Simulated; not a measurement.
# Re5Cu6Yb3, a composed functional: a self-consistent calculation at fixed positions

Program: an electronic-structure code (development build), plane waves with its own PAW datasets. The cell is a known structure type with other elements put in, at an estimated volume. It was generated, and needn't be a real material.

## Input

Lengths are in Å, energies in eV and positions fractional. Keys for the starting density, mixing and convergence are left out.

```yaml
crystal:
  lattice:
    - [-2.041245, 4.598764, 5.998408]
    - [4.08249, 0.0, 0.0]
    - [2.041245, 4.598764, -5.998408]
  atoms:
    - { symbol: Re, position: [0.67812, 0.33069, 0.01674] }
    - { symbol: Re, position: [0.98326, 0.33069, 0.32188] }
    - { symbol: Re, position: [0.32188, 0.66931, 0.98326] }
    - { symbol: Re, position: [0.01674, 0.66931, 0.67812] }
    - { symbol: Cu, position: [0.69303, 0.5, 0.69303] }
    - { symbol: Cu, position: [0.30697, 0.5, 0.30697] }
    - { symbol: Yb, position: [0.30821, 0.30821, 0.69179] }
    - { symbol: Yb, position: [0.69179, 0.69179, 0.30821] }
    - { symbol: Re, position: [0.5, 0.0, 0.5] }
    - { symbol: Cu, position: [0.40492, 0.1217, 0.16152] }
    - { symbol: Cu, position: [0.83848, 0.1217, 0.59508] }
    - { symbol: Cu, position: [0.59508, 0.8783, 0.83848] }
    - { symbol: Cu, position: [0.16152, 0.8783, 0.40492] }
    - { symbol: Yb, position: [0.0, 0.0, 0.0] }
kpoints:
  mp_grid: { grid: [3, 5, 3], shift: [0.0, 0.5, 0.0] }
magnetization:
  spin_polarized: false
scf:
  occupations: { method: gaussian, width: 0.0539 }
  lower_state_search: "off"
hamiltonian:
  pseudopotentials: { kind: paw }
  xc: { exchange: b88, correlation: pbe }
basis:
  ecutwfc: 420
```

## Result

- Free energy: -135812.6849 eV per cell, -9700.9061 eV per atom (its zero depends on the PAW datasets)
- Energy extrapolated to zero smearing: -135812.6693 eV per cell
- Valence electrons: 261
- k-points at the start of the run: 16
- Spin: not polarised

Electrons near each atom are the smooth valence density's integral over a sphere (radii in Å: Re 1.40, Cu 1.40, Yb 1.40). The spheres may overlap, only waves up to 11 Å⁻¹ are summed, and the values aren't ionic charges.

| Atom | Electrons |
|---|---|
| Re 1 | 13.62 |
| Re 2 | 13.62 |
| Re 3 | 13.62 |
| Re 4 | 13.62 |
| Cu 5 | 19.01 |
| Cu 6 | 19.01 |
| Yb 7 | 22.20 |
| Yb 8 | 22.20 |
| Re 9 | 13.75 |
| Cu 10 | 19.12 |
| Cu 11 | 19.12 |
| Cu 12 | 19.12 |
| Cu 13 | 19.12 |
| Yb 14 | 22.01 |

Long-wave Fourier components of the smooth valence density, as its integral over the cell times exp(-iG·r), in electrons:

| h k l | d, Å | Re | Im |
|---|---|---|---|
| 0 0 1 | 7.299 | -15.6 | 0.00 |
| 1 0 0 | 7.299 | -15.6 | 0.00 |
| 1 0 -1 | 5.998 | 13.5 | 0.00 |
| 1 0 1 | 4.599 | -30.7 | 0.00 |
| 0 1 0 | 3.865 | 9.78 | 0.00 |
| 1 -1 -1 | 3.865 | 9.77 | 0.00 |
| 0 1 1 | 3.731 | 20.1 | 0.00 |
| 1 -1 0 | 3.731 | 20.1 | 0.00 |
| 1 0 -2 | 3.667 | 15.7 | 0.00 |
| 2 0 -1 | 3.667 | 15.7 | 0.00 |
| 0 0 2 | 3.650 | -18.1 | 0.00 |
| 2 0 0 | 3.650 | -18.1 | 0.00 |
| 0 1 -1 | 3.168 | 3.53 | 0.00 |
| 1 1 0 | 3.168 | 3.53 | 0.00 |

This state isn't known to be the ground state.
